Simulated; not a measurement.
# F24Re4K8, a composed functional: a self-consistent calculation at fixed positions

Program: an electronic-structure code (development build), plane waves with its own PAW datasets. The cell is strained, with displaced atoms. It was generated, and needn't be a real material.

## Input

Lengths are in Å, energies in eV and positions fractional. Keys for the starting density, mixing and convergence are left out.

```yaml
crystal:
  lattice:
    - [8.644002, 5.013101, 0.189527]
    - [-3.004977, 5.227258, -0.049922]
    - [3.007317, 5.138184, 9.511078]
  atoms:
    - { symbol: F, position: [0.391157, 0.072082, 0.376679] }
    - { symbol: F, position: [0.13477, 0.811067, 0.893676] }
    - { symbol: F, position: [0.894222, 0.554318, 0.385937] }
    - { symbol: F, position: [0.631282, 0.3156, 0.894325] }
    - { symbol: F, position: [0.389743, 0.519558, 0.381511] }
    - { symbol: F, position: [0.131018, 0.304003, 0.892375] }
    - { symbol: F, position: [0.903708, 0.070798, 0.370275] }
    - { symbol: F, position: [0.647027, 0.803291, 0.878207] }
    - { symbol: F, position: [0.145052, 0.308999, 0.372974] }
    - { symbol: F, position: [0.66012, 0.792863, 0.381314] }
    - { symbol: F, position: [0.396422, 0.550694, 0.891889] }
    - { symbol: F, position: [0.877858, 0.034772, 0.890743] }
    - { symbol: F, position: [0.351734, 0.683346, 0.122779] }
    - { symbol: F, position: [0.110024, 0.429637, 0.612085] }
    - { symbol: F, position: [0.879892, 0.179938, 0.100807] }
    - { symbol: F, position: [0.614164, 0.931294, 0.619729] }
    - { symbol: F, position: [0.116237, 0.948956, 0.113786] }
    - { symbol: F, position: [0.608789, 0.446047, 0.108184] }
    - { symbol: F, position: [0.358089, 0.21, 0.590672] }
    - { symbol: F, position: [0.841434, 0.700377, 0.615255] }
    - { symbol: F, position: [0.353189, 0.184987, 0.10369] }
    - { symbol: F, position: [0.111403, 0.952539, 0.611709] }
    - { symbol: F, position: [0.86205, 0.721922, 0.104069] }
    - { symbol: F, position: [0.616366, 0.472898, 0.619453] }
    - { symbol: Re, position: [0.990866, 0.012529, 0.999607] }
    - { symbol: Re, position: [0.506772, 0.516876, 0.986098] }
    - { symbol: Re, position: [0.249353, 0.24965, 0.489951] }
    - { symbol: Re, position: [0.744688, 0.758622, 0.488602] }
    - { symbol: K, position: [0.096261, 0.420226, 0.142519] }
    - { symbol: K, position: [0.604913, 0.936412, 0.147777] }
    - { symbol: K, position: [0.36448, 0.691078, 0.642565] }
    - { symbol: K, position: [0.854739, 0.200911, 0.632205] }
    - { symbol: K, position: [0.159585, 0.830074, 0.337216] }
    - { symbol: K, position: [0.656318, 0.320566, 0.346284] }
    - { symbol: K, position: [0.414103, 0.067452, 0.852853] }
    - { symbol: K, position: [0.885928, 0.570981, 0.845844] }
kpoints:
  mp_grid: { grid: [2, 3, 2], shift: [0.5, 0.0, 0.0] }
magnetization:
  spin_polarized: false
scf:
  occupations: { method: fermi_dirac }
  lower_state_search: "off"
hamiltonian:
  pseudopotentials: { kind: paw }
  xc:
    exchange: { pbe: { weight: 1.0, kappa: 0.704, mu: 0.2389 } }
    correlation: lda
basis:
  ecutwfc: 420
```

## Result

- Free energy: -76082.3558 eV per cell, -2113.3988 eV per atom (its zero depends on the PAW datasets)
- Energy extrapolated to zero smearing: -76081.6039 eV per cell
- Valence electrons: 300
- k-points at the start of the run: 6
- Spin: not polarised

Electrons near each atom are the smooth valence density's integral over a sphere (radii in Å: F 0.96, Re 1.40, K 1.40). The spheres may overlap, only waves up to 11 Å⁻¹ are summed, and the values aren't ionic charges.

| Atom | Electrons |
|---|---|
| F 1 | 6.76 |
| F 2 | 6.72 |
| F 3 | 6.71 |
| F 4 | 6.78 |
| F 5 | 6.79 |
| F 6 | 6.74 |
| F 7 | 6.69 |
| F 8 | 6.75 |
| F 9 | 6.72 |
| F 10 | 6.87 |
| F 11 | 6.80 |
| F 12 | 6.72 |
| F 13 | 6.70 |
| F 14 | 6.73 |
| F 15 | 6.91 |
| F 16 | 6.74 |
| F 17 | 6.68 |
| F 18 | 6.72 |
| F 19 | 6.78 |
| F 20 | 6.72 |
| F 21 | 6.68 |
| F 22 | 6.72 |
| F 23 | 6.77 |
| F 24 | 6.76 |
| Re 25 | 14.56 |
| Re 26 | 14.17 |
| Re 27 | 14.33 |
| Re 28 | 14.36 |
| K 29 | 7.82 |
| K 30 | 7.81 |
| K 31 | 7.81 |
| K 32 | 7.81 |
| K 33 | 7.82 |
| K 34 | 7.80 |
| K 35 | 7.80 |
| K 36 | 7.82 |

Long-wave Fourier components of the smooth valence density, as the integral over the cell of the density times exp(-iG·r), in electrons:

| h k l | d, Å | Re | Im |
|---|---|---|---|
| 0 0 1 | 9.435 | 2.63 | -3.45 |
| 1 0 1 | 8.966 | -4.11 | -2.54 |
| 1 0 0 | 8.695 | 0.23 | 3.07 |
| 0 1 0 | 5.771 | 0.67 | -1.28 |
| 0 1 1 | 5.715 | -1.40 | -0.94 |
| 1 0 2 | 5.414 | -0.96 | -2.68 |
| 1 0 -1 | 5.236 | 6.07 | 4.41 |
| 1 1 1 | 5.171 | 53.4 | 1.70 |
| 1 -1 0 | 5.152 | 55.4 | 3.64 |
| 2 0 1 | 4.994 | 44.0 | 3.02 |
| 0 0 2 | 4.718 | 51.8 | 4.42 |
| 1 -1 1 | 4.587 | -1.21 | 0.30 |
| 1 1 2 | 4.544 | -5.06 | -1.58 |
| 1 1 0 | 4.525 | -2.44 | -4.47 |

This state isn't known to be the ground state.
